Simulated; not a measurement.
# Ge4N4O2, r2SCANh: a self-consistent calculation at fixed positions

Program: an electronic-structure code (development build), plane waves with its own PAW datasets. The cell is strained, with displaced atoms. It was generated, and needn't be a real material.

## Input

Lengths are in Å, energies in eV and positions fractional. Keys for the starting density, mixing and convergence are left out.

```yaml
crystal:
  lattice:
    - [4.497038, 2.917893, 0.015377]
    - [4.502344, -2.926503, 0.090414]
    - [-0.057962, 0.066714, -4.968819]
  atoms:
    - { symbol: Ge, position: [0.330895, 0.010869, 0.649215] }
    - { symbol: Ge, position: [0.70376, 0.96289, 0.134551] }
    - { symbol: Ge, position: [0.980159, 0.704502, 0.603236] }
    - { symbol: Ge, position: [0.058369, 0.326735, 0.15171] }
    - { symbol: "N", position: [0.351676, 0.034232, 0.303882] }
    - { symbol: "N", position: [0.665286, 0.980735, 0.751834] }
    - { symbol: "N", position: [0.962641, 0.621162, 0.256477] }
    - { symbol: "N", position: [0.059772, 0.333263, 0.790122] }
    - { symbol: O, position: [0.295349, 0.720225, 0.768492] }
    - { symbol: O, position: [0.699628, 0.239599, 0.290448] }
kpoints:
  mp_grid: { grid: [2, 2, 2], shift: [0, 0, 0] }
magnetization:
  spin_polarized: false
scf:
  occupations: { method: fermi_dirac }
hamiltonian:
  pseudopotentials: { kind: paw }
  xc: r2scanh
basis:
  ecutwfc: 500
```

## Result

The hybrid ran on the mesh above. Its free energy and density were then corrected to a 4×4×4 mesh, by adding the change that an r2SCAN run showed between the two meshes.

- Free energy: -19881.7966 eV per cell, -1988.1797 eV per atom (its zero depends on the PAW datasets)
- Valence electrons: 88
- k-points at the start of the run: 8
- Spin: not polarised

Electrons near each atom are the smooth valence density's integral over a sphere (radii in Å: Ge 1.40, N 1.02, O 0.95). The spheres may overlap, only waves up to 11 Å⁻¹ are summed, and the values aren't ionic charges.

| Atom | Electrons |
|---|---|
| Ge 1 | 14.77 |
| Ge 2 | 14.46 |
| Ge 3 | 13.84 |
| Ge 4 | 14.78 |
| N 5 | 5.16 |
| N 6 | 5.09 |
| N 7 | 5.55 |
| N 8 | 5.04 |
| O 9 | 5.72 |
| O 10 | 5.77 |

Long-wave Fourier components of the smooth valence density, as the integral over the cell of the density times exp(-iG·r), in electrons:

| h k l | d, Å | Re | Im |
|---|---|---|---|
| 0 0 1 | 4.966 | -2.94 | -1.51 |
| 0 1 0 | 4.903 | 16.8 | 1.29 |
| 1 0 0 | 4.897 | 13.6 | -2.11 |
| 1 1 0 | 4.499 | -27.4 | 4.69 |
| 0 1 -1 | 3.552 | 14.1 | -12.8 |
| 1 0 1 | 3.503 | 16.1 | 4.16 |
| 1 0 -1 | 3.471 | -15.6 | 10.9 |
| 0 1 1 | 3.430 | -17.2 | -6.95 |
| 1 1 -1 | 3.374 | -4.87 | -5.03 |
| 1 1 1 | 3.296 | 1.85 | 3.56 |
| 1 -1 0 | 2.921 | -20.6 | 2.31 |
| 1 2 0 | 2.670 | -23.6 | 3.34 |
| 2 1 0 | 2.667 | -35.0 | 5.54 |
| 1 -1 1 | 2.547 | 14.7 | 23.4 |

This state isn't known to be the ground state.
